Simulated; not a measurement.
# N6LaMoBa2, a composed functional: a self-consistent calculation at fixed positions

Program: an electronic-structure code (development build), plane waves with its own PAW datasets. The cell is a known structure type with other elements put in, at an estimated volume. It was generated, and needn't be a real material.

## Input

Lengths are in Å, energies in eV and positions fractional. Keys for the starting density, mixing and convergence are left out.

```yaml
crystal:
  lattice:
    - [-0.001381, 6.118458, 0.0]
    - [6.115286, 0.0, 0.0]
    - [-3.055187, 3.048485, -4.399304]
  atoms:
    - { symbol: "N", position: [0.2691, 0.7349, 0.4678] }
    - { symbol: "N", position: [0.7309, 0.2651, 0.5322] }
    - { symbol: "N", position: [0.2248, 0.6892, 0.0004] }
    - { symbol: "N", position: [0.7752, 0.3108, 0.9996] }
    - { symbol: La, position: [0.0, 0.0, 0.0] }
    - { symbol: Mo, position: [0.5, 0.5, 0.0] }
    - { symbol: "N", position: [0.3123, 0.2481, 0.9902] }
    - { symbol: "N", position: [0.6877, 0.7519, 0.0098] }
    - { symbol: Ba, position: [0.7504, 0.7413, 0.4832] }
    - { symbol: Ba, position: [0.2496, 0.2587, 0.5168] }
kpoints:
  mp_grid: { grid: [4, 4, 4], shift: [0.0, 0.0, 0.5] }
magnetization:
  spin_polarized: false
scf:
  occupations: { method: fermi_dirac }
  lower_state_search: "off"
hamiltonian:
  pseudopotentials: { kind: paw }
  xc: { exchange: { pbe: 0.2, rpbe: 0.8 }, correlation: pbe }
basis:
  ecutwfc: 420
```

## Result

- Free energy: -25445.3452 eV per cell, -2544.5345 eV per atom (its zero depends on the PAW datasets)
- Energy extrapolated to zero smearing: -25445.1713 eV per cell
- Valence electrons: 75
- k-points at the start of the run: 32
- Spin: not polarised

Electrons near each atom are the smooth valence density's integral over a sphere (radii in Å: N 1.02, La 1.40, Mo 1.40, Ba 1.40). The spheres may overlap, only waves up to 11 Å⁻¹ are summed, and the values aren't ionic charges.

| Atom | Electrons |
|---|---|
| N 1 | 4.68 |
| N 2 | 4.68 |
| N 3 | 4.70 |
| N 4 | 4.70 |
| La 5 | 8.56 |
| Mo 6 | 13.43 |
| N 7 | 4.75 |
| N 8 | 4.75 |
| Ba 9 | 7.39 |
| Ba 10 | 7.39 |

Long-wave Fourier components of the smooth valence density, as its integral over the cell times exp(-iG·r), in electrons:

| h k l | d, Å | Re | Im |
|---|---|---|---|
| 1 0 0 | 5.029 | -6.47 | 0.00 |
| 0 1 0 | 5.023 | -8.23 | 0.00 |
| 0 1 -1 | 5.020 | -8.87 | 0.00 |
| 1 0 1 | 5.018 | -4.32 | 0.00 |
| 0 0 1 | 4.399 | 14.0 | 0.00 |
| 1 -1 1 | 4.326 | 13.4 | 0.00 |
| 1 1 0 | 4.325 | 13.1 | 0.00 |
| 1 -1 0 | 3.088 | 12.0 | 0.00 |
| 1 1 -1 | 3.086 | 12.0 | 0.00 |
| 1 1 1 | 3.082 | 11.6 | 0.00 |
| 1 -1 2 | 3.081 | 12.2 | 0.00 |
| 2 0 1 | 3.059 | 14.1 | 0.00 |
| 0 2 -1 | 3.058 | 14.0 | 0.00 |
| 1 0 -1 | 2.647 | -3.66 | 0.00 |

This state isn't known to be the ground state.
